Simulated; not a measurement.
# Be8B2, r2SCAN: a self-consistent calculation at fixed positions

Program: an electronic-structure code (development build), plane waves with its own PAW datasets. The cell is a slab in vacuum. It was generated, and needn't be a real material.

## Input

Lengths are in Å, energies in eV and positions fractional. Keys for the starting density, mixing and convergence are left out.

```yaml
crystal:
  lattice:
    - [7.869881, 0.0, 0.0]
    - [0.208863, 3.26047, 0.0]
    - [0.0, 0.0, 13.172197]
  atoms:
    - { symbol: Be, position: [0.146756, 0.93905, 0.175869] }
    - { symbol: Be, position: [0.036347, 0.442581, 0.047622] }
    - { symbol: Be, position: [0.573208, 0.492646, 0.04959] }
    - { symbol: Be, position: [0.617073, 0.938315, 0.172115] }
    - { symbol: B, position: [0.005417, 0.475599, 0.208275] }
    - { symbol: B, position: [0.15058, 0.997595, 0.016194] }
    - { symbol: Be, position: [0.700258, 0.977377, 0.014248] }
    - { symbol: Be, position: [0.789948, 0.495117, 0.093947] }
    - { symbol: Be, position: [0.502315, 0.464333, 0.199697] }
    - { symbol: Be, position: [0.366604, 0.993807, 0.100644] }
kpoints:
  mp_grid: { grid: [3, 6, 1], shift: [0.5, 0.0, 0.0] }
magnetization:
  spin_polarized: false
scf:
  occupations: { method: fermi_dirac, width: 0.0154 }
  lower_state_search: "off"
hamiltonian:
  pseudopotentials: { kind: paw }
  xc: r2scan
basis:
  ecutwfc: 500
```

## Result

- Free energy: -1045.5085 eV per cell, -104.5509 eV per atom (its zero depends on the PAW datasets)
- Energy extrapolated to zero smearing: -1045.5071 eV per cell
- Valence electrons: 22
- k-points at the start of the run: 10
- Spin: not polarised

Electrons near each atom are the smooth valence density's integral over a sphere (radii in Å: Be 1.31, B 1.15). The spheres may overlap, only waves up to 11 Å⁻¹ are summed, and the values aren't ionic charges.

| Atom | Electrons |
|---|---|
| Be 1 | 1.97 |
| Be 2 | 2.24 |
| Be 3 | 2.38 |
| Be 4 | 2.21 |
| B 5 | 2.34 |
| B 6 | 2.55 |
| Be 7 | 1.97 |
| Be 8 | 2.28 |
| Be 9 | 1.94 |
| Be 10 | 1.95 |

Long-wave Fourier components of the smooth valence density, as its integral over the cell times exp(-iG·r), in electrons:

| h k l | d, Å | Re | Im |
|---|---|---|---|
| 0 0 1 | 13.172 | 14.4 | -11.6 |
| 1 0 0 | 7.854 | 1.32 | -0.14 |
| 1 0 1 | 6.746 | 0.69 | -0.60 |
| 1 0 -1 | 6.746 | 0.61 | 0.49 |
| 0 0 2 | 6.586 | 2.44 | -10.2 |
| 1 0 2 | 5.046 | 0.30 | 0.20 |
| 1 0 -2 | 5.046 | -0.29 | -0.27 |
| 0 0 3 | 4.391 | -0.82 | -2.84 |
| 2 0 0 | 3.927 | 1.89 | -4.43 |
| 1 0 3 | 3.833 | 1.19 | 0.67 |
| 1 0 -3 | 3.833 | 0.23 | -1.28 |
| 2 0 1 | 3.763 | -1.66 | -5.45 |
| 2 0 -1 | 3.763 | 1.70 | -0.99 |
| 2 0 2 | 3.373 | -3.65 | -2.28 |

This state isn't known to be the ground state.
